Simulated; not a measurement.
# Tl4O2Ca2Pt2Mn2, PBE: a self-consistent calculation at fixed positions

Program: an electronic-structure code (development build), plane waves with its own PAW datasets. The cell is a stack of two films. It was generated, and needn't be a real material.

## Input

Lengths are in Å, energies in eV and positions fractional. Keys for the starting density, mixing and convergence are left out.

```yaml
crystal:
  lattice:
    - [4.015446, -0.009105, -0.003453]
    - [2.015606, -3.423578, 0.014224]
    - [-0.016693, -0.089042, 19.073926]
  atoms:
    - { symbol: Tl, position: [0.577336, 0.789068, 0.022571] }
    - { symbol: Tl, position: [0.889561, 0.159728, 0.160951] }
    - { symbol: Tl, position: [0.22393, 0.461382, 0.28437] }
    - { symbol: Tl, position: [0.913268, 0.141593, 0.416114] }
    - { symbol: O, position: [0.602809, 0.74873, 0.229718] }
    - { symbol: O, position: [0.585808, 0.799589, 0.479157] }
    - { symbol: Ca, position: [0.734129, 0.181579, 0.574125] }
    - { symbol: Ca, position: [0.083426, 0.493288, 0.81755] }
    - { symbol: Pt, position: [0.064279, 0.454586, 0.642344] }
    - { symbol: Pt, position: [0.406153, 0.845046, 0.875491] }
    - { symbol: Mn, position: [0.429052, 0.816917, 0.696112] }
    - { symbol: Mn, position: [0.778012, 0.155689, 0.93001] }
kpoints:
  mp_grid: { grid: [5, 5, 1], shift: [0.5, 0.5, 0.5] }
magnetization:
  spin_polarized: false
scf:
  occupations: { method: gaussian, width: 0.0144 }
  lower_state_search: "off"
hamiltonian:
  pseudopotentials: { kind: paw }
  xc: pbe
basis:
  ecutwfc: 420
```

## Result

- Free energy: -83382.7077 eV per cell, -6948.5590 eV per atom (its zero depends on the PAW datasets)
- Energy extrapolated to zero smearing: -83382.7063 eV per cell
- Valence electrons: 150
- k-points at the start of the run: 13
- Spin: not polarised

Electrons near each atom are the smooth valence density's integral over a sphere (radii in Å: Tl 1.40, O 0.95, Ca 1.40, Pt 1.40, Mn 1.40). The spheres may overlap, only waves up to 11 Å⁻¹ are summed, and the values aren't ionic charges.

| Atom | Electrons |
|---|---|
| Tl 1 | 11.30 |
| Tl 2 | 11.21 |
| Tl 3 | 11.24 |
| Tl 4 | 11.18 |
| O 5 | 5.49 |
| O 6 | 5.44 |
| Ca 7 | 8.72 |
| Ca 8 | 8.89 |
| Pt 9 | 17.17 |
| Pt 10 | 17.25 |
| Mn 11 | 14.38 |
| Mn 12 | 14.51 |

Long-wave Fourier components of the smooth valence density, as its integral over the cell times exp(-iG·r), in electrons:

| h k l | d, Å | Re | Im |
|---|---|---|---|
| 0 0 1 | 19.073 | 5.72 | 21.8 |
| 0 0 2 | 9.537 | -4.86 | 3.39 |
| 0 0 3 | 6.358 | 7.05 | 25.5 |
| 0 0 4 | 4.768 | -17.8 | 25.2 |
| 0 0 5 | 3.815 | -6.22 | -25.3 |
| 1 1 0 | 3.470 | -1.89 | -22.3 |
| 1 0 0 | 3.456 | -3.26 | 8.31 |
| 0 1 0 | 3.419 | 7.33 | 4.12 |
| 1 1 1 | 3.415 | 16.5 | -17.2 |
| 1 1 -1 | 3.412 | -4.56 | 3.57 |
| 1 0 -1 | 3.404 | -23.0 | 12.0 |
| 1 0 1 | 3.397 | -1.33 | -1.48 |
| 0 1 1 | 3.371 | 0.15 | 7.08 |
| 0 1 -1 | 3.360 | 22.3 | 8.73 |

This state isn't known to be the ground state.
